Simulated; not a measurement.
# Ce2Ni2Se4, PBE +U: a self-consistent calculation at fixed positions

Program: an electronic-structure code (development build), plane waves with its own PAW datasets. The cell is a known structure type with other elements put in, then strained and with its atoms displaced. It was generated, and needn't be a real material.

## Input

Lengths are in Å, energies in eV and positions fractional. Keys for the starting density, mixing and convergence are left out.

```yaml
crystal:
  lattice:
    - [4.400798, -0.180224, -0.081144]
    - [2.420062, -5.843979, 0.022492]
    - [0.160498, 0.102342, -9.481347]
  atoms:
    - { symbol: Ce, position: [0.511369, 0.096863, 0.752117] }
    - { symbol: Ce, position: [0.567023, 0.861982, 0.229802] }
    - { symbol: Ni, position: [0.717738, 0.55494, 0.749567] }
    - { symbol: Ni, position: [0.307361, 0.408758, 0.251611] }
    - { symbol: Se, position: [0.121895, 0.696989, 0.941547] }
    - { symbol: Se, position: [0.889952, 0.313539, 0.438115] }
    - { symbol: Se, position: [0.854267, 0.309753, 0.072919] }
    - { symbol: Se, position: [0.188861, 0.689092, 0.558334] }
kpoints:
  mp_grid: { grid: [5, 3, 2], shift: [0.5, 0.5, 0.5] }
magnetization:
  spin_polarized: true
scf:
  occupations: { method: fermi_dirac, width: 0.0199 }
hamiltonian:
  pseudopotentials: { kind: paw }
  xc: pbe
  hubbard:
    projectors: all-electron-ortho-atomic
    sites:
      - { species: Ce, l: f, u_eff: 6.47 }
      - { species: Ni, l: d, u_eff: 4.81 }
basis:
  ecutwfc: 420
```

## Result

- Free energy: -46704.6454 eV per cell, -5838.0807 eV per atom (its zero depends on the PAW datasets)
- Energy extrapolated to zero smearing: -46704.6450 eV per cell
- Valence electrons: 124
- k-points at the start of the run: 15
- Spin: collinear
- Total spin moment of the cell: about 4.0 μB

Electrons near each atom are the smooth valence density's integral over a sphere (radii in Å: Ce 1.40, Ni 1.38, Se 1.40). The spheres may overlap, only waves up to 11 Å⁻¹ are summed, and the values aren't ionic charges. The spin moments are the program's own, from other spheres that don't overlap.

| Atom | Electrons | Spin moment, μB |
|---|---|---|
| Ce 1 | 9.03 | 1.04 |
| Ce 2 | 9.04 | 1.03 |
| Ni 3 | 16.99 | 1.01 |
| Ni 4 | 17.05 | 0.98 |
| Se 5 | 14.77 | -0.04 |
| Se 6 | 14.76 | -0.07 |
| Se 7 | 14.78 | -0.05 |
| Se 8 | 14.74 | -0.06 |

Long-wave Fourier components of the smooth valence density, as its integral over the cell times exp(-iG·r), in electrons:

| h k l | d, Å | Re | Im |
|---|---|---|---|
| 0 0 1 | 9.475 | 0.80 | -1.51 |
| 0 1 0 | 5.739 | -37.4 | -1.38 |
| 0 1 -1 | 4.962 | 25.4 | 0.65 |
| 0 1 1 | 4.857 | -21.6 | 1.84 |
| 0 0 2 | 4.737 | -8.70 | -2.75 |
| 1 1 0 | 4.213 | 8.29 | -1.61 |
| 1 0 0 | 3.994 | 10.7 | 1.40 |
| 1 1 1 | 3.888 | 4.51 | 6.35 |
| 1 1 -1 | 3.812 | -8.23 | 0.88 |
| 1 0 1 | 3.737 | -10.8 | 4.31 |
| 0 1 -2 | 3.697 | 4.98 | 4.52 |
| 1 0 -1 | 3.627 | 13.2 | 4.93 |
| 0 1 2 | 3.611 | 5.52 | 3.68 |
| 1 1 2 | 3.190 | 25.9 | -4.66 |

This state isn't known to be the ground state. An open f shell has many self-consistent states, and a run often ends in a higher one.
